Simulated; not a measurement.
# Cl4Si2H8BC, a composed functional: a self-consistent calculation at fixed positions

Program: an electronic-structure code (development build), plane waves with its own PAW datasets. The cell is a crystal's, with a point defect. It was generated, and needn't be a real material.

## Input

Lengths are in Å, energies in eV and positions fractional. Keys for the starting density, mixing and convergence are left out.

```yaml
crystal:
  lattice:
    - [5.835202, 0.174857, 0.212173]
    - [-2.646408, 5.387961, 0.010591]
    - [-0.652328, -2.396077, 7.252641]
  atoms:
    - { symbol: Cl, position: [0.955912, 0.846442, 0.160579] }
    - { symbol: Cl, position: [0.037526, 0.157389, 0.826265] }
    - { symbol: Cl, position: [0.460397, 0.669907, 0.340731] }
    - { symbol: Cl, position: [0.52704, 0.301421, 0.655978] }
    - { symbol: Si, position: [0.780253, 0.637391, 0.317977] }
    - { symbol: Si, position: [0.22448, 0.372022, 0.691505] }
    - { symbol: H, position: [0.948945, 0.708702, 0.456567] }
    - { symbol: H, position: [0.053748, 0.276218, 0.540553] }
    - { symbol: B, position: [0.669184, 0.296097, 0.196945] }
    - { symbol: C, position: [0.313359, 0.704434, 0.814462] }
    - { symbol: H, position: [0.547464, 0.255862, 0.079142] }
    - { symbol: H, position: [0.44213, 0.753837, 0.933557] }
    - { symbol: H, position: [0.585545, 0.179581, 0.262364] }
    - { symbol: H, position: [0.426708, 0.816675, 0.737123] }
    - { symbol: H, position: [0.846022, 0.291741, 0.163803] }
    - { symbol: H, position: [0.155681, 0.706453, 0.838436] }
kpoints:
  mp_grid: { grid: [4, 4, 3], shift: [0.0, 0.5, 0.0] }
magnetization:
  spin_polarized: false
scf:
  occupations: { method: fermi_dirac }
  lower_state_search: "off"
hamiltonian:
  pseudopotentials: { kind: paw }
  xc: { exchange: { pbe: 0.69, slater: 0.31 }, correlation: pbesol }
basis:
  ecutwfc: 420
```

## Result

- Free energy: -6040.5723 eV per cell, -377.5358 eV per atom (its zero depends on the PAW datasets)
- Energy extrapolated to zero smearing: -6040.5100 eV per cell
- Valence electrons: 51
- k-points at the start of the run: 24
- Spin: not polarised

Electrons near each atom are the smooth valence density's integral over a sphere (radii in Å: Cl 1.28, Si 1.40, H 0.66, B 1.15, C 1.06). The spheres may overlap, only waves up to 11 Å⁻¹ are summed, and the values aren't ionic charges.

| Atom | Electrons |
|---|---|
| Cl 1 | 6.31 |
| Cl 2 | 6.43 |
| Cl 3 | 6.30 |
| Cl 4 | 6.32 |
| Si 5 | 4.77 |
| Si 6 | 5.07 |
| H 7 | 0.85 |
| H 8 | 0.83 |
| B 9 | 4.23 |
| C 10 | 4.79 |
| H 11 | 0.91 |
| H 12 | 0.91 |
| H 13 | 1.00 |
| H 14 | 0.90 |
| H 15 | 0.83 |
| H 16 | 1.05 |

Long-wave Fourier components of the smooth valence density, as its integral over the cell times exp(-iG·r), in electrons:

| h k l | d, Å | Re | Im |
|---|---|---|---|
| 0 0 1 | 7.317 | 0.00 | 0.97 |
| 1 0 0 | 5.231 | -2.30 | -1.25 |
| 0 1 0 | 5.226 | -3.35 | 0.22 |
| 0 1 -1 | 5.002 | -4.89 | 0.61 |
| 1 -1 0 | 4.948 | 5.62 | 0.56 |
| 1 0 -1 | 4.674 | -4.60 | -0.41 |
| 1 -1 1 | 4.317 | -6.75 | -0.78 |
| 1 0 1 | 3.932 | 16.3 | -0.16 |
| 1 -1 -1 | 3.911 | 3.93 | 1.35 |
| 0 1 1 | 3.763 | 13.0 | 1.22 |
| 0 0 2 | 3.658 | -13.6 | 0.47 |
| 0 1 -2 | 3.520 | 9.10 | 1.29 |
| 1 0 -2 | 3.290 | -3.60 | 0.95 |
| 1 1 -1 | 3.172 | 0.81 | -0.35 |

This state isn't known to be the ground state.
